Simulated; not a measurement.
# Si2TbRh2, PBE: a self-consistent calculation at fixed positions

Program: an electronic-structure code (development build), plane waves with its own PAW datasets. The cell is disordered. It was generated, and needn't be a real material.

## Input

Lengths are in Å, energies in eV and positions fractional. Keys for the starting density, mixing and convergence are left out.

```yaml
crystal:
  lattice:
    - [4.834908, 0.511882, 0.371046]
    - [0.122324, 5.049768, 0.341702]
    - [0.163645, 0.042291, 3.60535]
  atoms:
    - { symbol: Si, position: [0.844548, 0.784694, 0.234549] }
    - { symbol: Si, position: [0.55195, 0.080545, 0.559403] }
    - { symbol: Tb, position: [0.280757, 0.613194, 0.635567] }
    - { symbol: Rh, position: [0.790261, 0.355759, 0.894076] }
    - { symbol: Rh, position: [0.224765, 0.07488, 0.114092] }
kpoints:
  mp_grid: { grid: [4, 4, 5], shift: [0.0, 0.0, 0.0] }
magnetization:
  spin_polarized: false
scf:
  occupations: { method: gaussian, width: 0.0319 }
  lower_state_search: "off"
hamiltonian:
  pseudopotentials: { kind: paw }
  xc: pbe
basis:
  ecutwfc: 420
```

## Result

- Free energy: -24017.2222 eV per cell, -4803.4444 eV per atom (its zero depends on the PAW datasets)
- Energy extrapolated to zero smearing: -24017.2164 eV per cell
- Valence electrons: 61
- k-points at the start of the run: 42
- Spin: not polarised

Electrons near each atom are the smooth valence density's integral over a sphere (radii in Å: Si 1.40, Tb 1.40, Rh 1.40). The spheres may overlap, only waves up to 11 Å⁻¹ are summed, and the values aren't ionic charges.

| Atom | Electrons |
|---|---|
| Si 1 | 3.48 |
| Si 2 | 3.80 |
| Tb 3 | 17.06 |
| Rh 4 | 16.25 |
| Rh 5 | 16.43 |

Long-wave Fourier components of the smooth valence density, as its integral over the cell times exp(-iG·r), in electrons:

| h k l | d, Å | Re | Im |
|---|---|---|---|
| 0 1 0 | 5.007 | -5.02 | -6.33 |
| 1 0 0 | 4.801 | 1.85 | -12.4 |
| 1 1 0 | 3.705 | 11.9 | -10.9 |
| 0 0 1 | 3.575 | 8.72 | 8.42 |
| 1 -1 0 | 3.267 | -10.0 | -3.94 |
| 1 0 1 | 3.036 | 1.86 | 5.34 |
| 0 1 1 | 3.003 | 4.49 | -31.7 |
| 0 1 -1 | 2.824 | 9.16 | 2.01 |
| 1 1 1 | 2.766 | -8.74 | -5.79 |
| 1 0 -1 | 2.724 | 8.92 | 8.62 |
| 0 2 0 | 2.503 | 4.44 | -8.47 |
| 1 -1 1 | 2.454 | -7.82 | -26.3 |
| 1 1 -1 | 2.415 | 2.86 | -26.6 |
| 2 0 0 | 2.401 | -24.2 | 5.18 |

This state isn't known to be the ground state.
